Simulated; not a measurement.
# Ge4Ba2Al4, PBE: a self-consistent calculation at fixed positions

Program: an electronic-structure code (development build), plane waves with its own PAW datasets. The cell is strained, with displaced atoms. It was generated, and needn't be a real material.

## Input

Lengths are in Å, energies in eV and positions fractional. Keys for the starting density, mixing and convergence are left out.

```yaml
crystal:
  lattice:
    - [0.037461, 8.144772, -0.045598]
    - [4.06457, 0.01873, 0.031563]
    - [1.990919, 2.082203, -6.625885]
  atoms:
    - { symbol: Ge, position: [0.148661, 0.317479, 0.281744] }
    - { symbol: Ge, position: [0.707564, 0.365207, 0.237302] }
    - { symbol: Ge, position: [0.305466, 0.689651, 0.742945] }
    - { symbol: Ge, position: [0.8197, 0.630538, 0.74343] }
    - { symbol: Ba, position: [0.995834, 0.998185, 0.991976] }
    - { symbol: Ba, position: [0.511011, 0.996227, 0.028108] }
    - { symbol: Al, position: [0.37453, 0.278411, 0.499699] }
    - { symbol: Al, position: [0.852094, 0.248299, 0.509016] }
    - { symbol: Al, position: [0.110476, 0.728459, 0.477192] }
    - { symbol: Al, position: [0.618119, 0.771006, 0.495087] }
kpoints:
  mp_grid: { grid: [3, 5, 3], shift: [0.0, 0.5, 0.5] }
magnetization:
  spin_polarized: false
scf:
  occupations: { method: fermi_dirac, width: 0.0886 }
  lower_state_search: "off"
hamiltonian:
  pseudopotentials: { kind: paw }
  xc: pbe
basis:
  ecutwfc: 420
```

## Result

- Free energy: -31231.8643 eV per cell, -3123.1864 eV per atom (its zero depends on the PAW datasets)
- Energy extrapolated to zero smearing: -31231.8381 eV per cell
- Valence electrons: 88
- k-points at the start of the run: 23
- Spin: not polarised

Electrons near each atom are the smooth valence density's integral over a sphere (radii in Å: Ge 1.40, Ba 1.40, Al 1.40). The spheres may overlap, only waves up to 11 Å⁻¹ are summed, and the values aren't ionic charges.

| Atom | Electrons |
|---|---|
| Ge 1 | 13.24 |
| Ge 2 | 13.13 |
| Ge 3 | 13.03 |
| Ge 4 | 13.14 |
| Ba 5 | 7.46 |
| Ba 6 | 7.41 |
| Al 7 | 2.10 |
| Al 8 | 2.32 |
| Al 9 | 2.26 |
| Al 10 | 2.14 |

Long-wave Fourier components of the smooth valence density, as its integral over the cell times exp(-iG·r), in electrons:

| h k l | d, Å | Re | Im |
|---|---|---|---|
| 1 0 0 | 7.761 | 5.29 | 2.75 |
| 0 0 1 | 6.629 | 4.09 | -0.95 |
| 1 0 1 | 6.023 | 0.96 | 2.02 |
| 1 0 -1 | 4.422 | -3.71 | 4.67 |
| 2 0 1 | 3.905 | -21.6 | -3.01 |
| 0 1 0 | 3.903 | -13.7 | 0.15 |
| 2 0 0 | 3.880 | -18.4 | -1.09 |
| 0 1 1 | 3.869 | -25.4 | 0.27 |
| 1 1 1 | 3.612 | -0.93 | 2.44 |
| 1 -1 0 | 3.599 | -4.74 | -1.75 |
| 1 0 2 | 3.450 | 1.38 | 3.42 |
| 1 1 0 | 3.384 | -0.36 | -8.97 |
| 1 -1 -1 | 3.330 | -4.03 | 0.09 |
| 0 0 2 | 3.315 | -29.5 | -0.25 |

This state isn't known to be the ground state.
